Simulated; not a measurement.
# Cs2YBr6Na, a composed functional: a self-consistent calculation at fixed positions

Program: an electronic-structure code (development build), plane waves with its own PAW datasets. The cell is a known structure type with other elements put in, at an estimated volume. It was generated, and needn't be a real material.

## Input

Lengths are in Å, energies in eV and positions fractional. Keys for the starting density, mixing and convergence are left out.

```yaml
crystal:
  lattice:
    - [0.0, 5.530226, 5.530226]
    - [5.530226, 0.0, 5.530226]
    - [5.530226, 5.530226, 0.0]
  atoms:
    - { symbol: Cs, position: [0.25, 0.25, 0.25] }
    - { symbol: Cs, position: [0.75, 0.75, 0.75] }
    - { symbol: "Y", position: [0.0, 0.0, 0.0] }
    - { symbol: Br, position: [0.7561, 0.2439, 0.2439] }
    - { symbol: Br, position: [0.2439, 0.7561, 0.2439] }
    - { symbol: Br, position: [0.2439, 0.7561, 0.7561] }
    - { symbol: Br, position: [0.7561, 0.2439, 0.7561] }
    - { symbol: Br, position: [0.2439, 0.2439, 0.7561] }
    - { symbol: Br, position: [0.7561, 0.7561, 0.2439] }
    - { symbol: Na, position: [0.5, 0.5, 0.5] }
kpoints:
  mp_grid: { grid: [3, 3, 3], shift: [0.0, 0.0, 0.0] }
magnetization:
  spin_polarized: false
scf:
  occupations: { method: fermi_dirac }
  lower_state_search: "off"
hamiltonian:
  pseudopotentials: { kind: paw }
  xc: { exchange: rpbe, correlation: lyp }
basis:
  ecutwfc: 420
```

## Result

- Free energy: -33450.4806 eV per cell, -3345.0481 eV per atom (its zero depends on the PAW datasets)
- Energy extrapolated to zero smearing: -33450.4806 eV per cell
- Valence electrons: 80
- k-points at the start of the run: 4
- Spin: not polarised

Electrons near each atom are the smooth valence density's integral over a sphere (radii in Å: Cs 1.40, Y 1.40, Br 1.40, Na 1.40). The spheres may overlap, only waves up to 11 Å⁻¹ are summed, and the values aren't ionic charges.

| Atom | Electrons |
|---|---|
| Cs 1 | 6.68 |
| Cs 2 | 6.68 |
| Y 3 | 8.94 |
| Br 4 | 6.18 |
| Br 5 | 6.18 |
| Br 6 | 6.18 |
| Br 7 | 6.18 |
| Br 8 | 6.18 |
| Br 9 | 6.18 |
| Na 10 | 8.31 |

Long-wave Fourier components of the smooth valence density, as its integral over the cell times exp(-iG·r), in electrons:

| h k l | d, Å | Re | Im |
|---|---|---|---|
| 0 0 1 | 6.386 | 2.07 | 0.00 |
| 0 1 0 | 6.386 | 2.07 | 0.00 |
| 1 0 0 | 6.386 | 2.07 | 0.00 |
| 1 1 1 | 6.386 | 2.07 | 0.00 |
| 0 1 1 | 5.530 | 14.8 | 0.00 |
| 1 0 1 | 5.530 | 14.8 | 0.00 |
| 1 1 0 | 5.530 | 14.8 | 0.00 |
| 0 1 -1 | 3.910 | 14.5 | 0.00 |
| 1 0 -1 | 3.910 | 14.5 | 0.00 |
| 1 1 2 | 3.910 | 14.5 | 0.00 |
| 1 2 1 | 3.910 | 14.5 | 0.00 |
| 1 -1 0 | 3.910 | 14.5 | 0.00 |
| 2 1 1 | 3.910 | 14.5 | 0.00 |
| 0 1 2 | 3.335 | -1.35 | 0.00 |

This state isn't known to be the ground state.
